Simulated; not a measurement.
# N8Se4Si4, r2SCAN: a self-consistent calculation at fixed positions

Program: an electronic-structure code (development build), plane waves with its own PAW datasets. The cell is a known structure type with other elements put in, at an estimated volume. It was generated, and needn't be a real material.

## Input

Lengths are in Å, energies in eV and positions fractional. Keys for the starting density, mixing and convergence are left out.

```yaml
crystal:
  lattice:
    - [5.842912, 0.0, 0.0]
    - [0.0, 6.900293, 0.0]
    - [0.0, 0.0, 5.564372]
  atoms:
    - { symbol: "N", position: [0.07, 0.115, 0.365] }
    - { symbol: "N", position: [0.93, 0.885, 0.865] }
    - { symbol: "N", position: [0.43, 0.615, 0.865] }
    - { symbol: "N", position: [0.57, 0.385, 0.365] }
    - { symbol: Se, position: [0.083, 0.62, 0.0] }
    - { symbol: Se, position: [0.917, 0.38, 0.5] }
    - { symbol: Se, position: [0.417, 0.12, 0.5] }
    - { symbol: Se, position: [0.583, 0.88, 0.0] }
    - { symbol: Si, position: [0.083, 0.125, 0.0] }
    - { symbol: Si, position: [0.917, 0.875, 0.5] }
    - { symbol: Si, position: [0.417, 0.625, 0.5] }
    - { symbol: Si, position: [0.583, 0.375, 0.0] }
    - { symbol: "N", position: [0.095, 0.64, 0.385] }
    - { symbol: "N", position: [0.905, 0.36, 0.885] }
    - { symbol: "N", position: [0.405, 0.14, 0.885] }
    - { symbol: "N", position: [0.595, 0.86, 0.385] }
kpoints:
  mp_grid: { grid: [3, 3, 3], shift: [0.5, 0.0, 0.5] }
magnetization:
  spin_polarized: false
scf:
  occupations: { method: fermi_dirac, width: 0.0495 }
  lower_state_search: "off"
hamiltonian:
  pseudopotentials: { kind: paw }
  xc: r2scan
basis:
  ecutwfc: 500
```

## Result

- Free energy: -27530.2641 eV per cell, -1720.6415 eV per atom (its zero depends on the PAW datasets)
- Energy extrapolated to zero smearing: -27530.2322 eV per cell
- Valence electrons: 120
- k-points at the start of the run: 8
- Spin: not polarised

Electrons near each atom are the smooth valence density's integral over a sphere (radii in Å: N 1.02, Se 1.40, Si 1.40). The spheres may overlap, only waves up to 11 Å⁻¹ are summed, and the values aren't ionic charges.

| Atom | Electrons |
|---|---|
| N 1 | 4.76 |
| N 2 | 4.76 |
| N 3 | 4.76 |
| N 4 | 4.76 |
| Se 5 | 14.96 |
| Se 6 | 14.96 |
| Se 7 | 14.96 |
| Se 8 | 14.96 |
| Si 9 | 3.51 |
| Si 10 | 3.51 |
| Si 11 | 3.51 |
| Si 12 | 3.51 |
| N 13 | 4.78 |
| N 14 | 4.78 |
| N 15 | 4.78 |
| N 16 | 4.78 |

Long-wave Fourier components of the smooth valence density, as its integral over the cell times exp(-iG·r), in electrons:

| h k l | d, Å | Re | Im |
|---|---|---|---|
| 1 1 0 | 4.459 | -25.4 | 0.00 |
| 1 -1 0 | 4.459 | -25.4 | 0.00 |
| 0 1 1 | 4.332 | 0.21 | 27.4 |
| 0 1 -1 | 4.332 | -0.21 | 27.4 |
| 1 1 1 | 3.480 | -0.06 | 14.3 |
| 1 1 -1 | 3.480 | 0.06 | 14.3 |
| 1 -1 1 | 3.480 | -0.06 | 14.3 |
| 1 -1 -1 | 3.480 | 0.06 | 14.3 |
| 0 2 0 | 3.450 | 2.07 | 0.00 |
| 1 2 0 | 2.971 | -36.0 | 0.00 |
| 1 -2 0 | 2.971 | 36.0 | 0.00 |
| 2 0 0 | 2.921 | 36.3 | 0.00 |
| 0 0 2 | 2.782 | 43.9 | 25.2 |
| 2 1 0 | 2.690 | 24.7 | 0.00 |

This state isn't known to be the ground state.
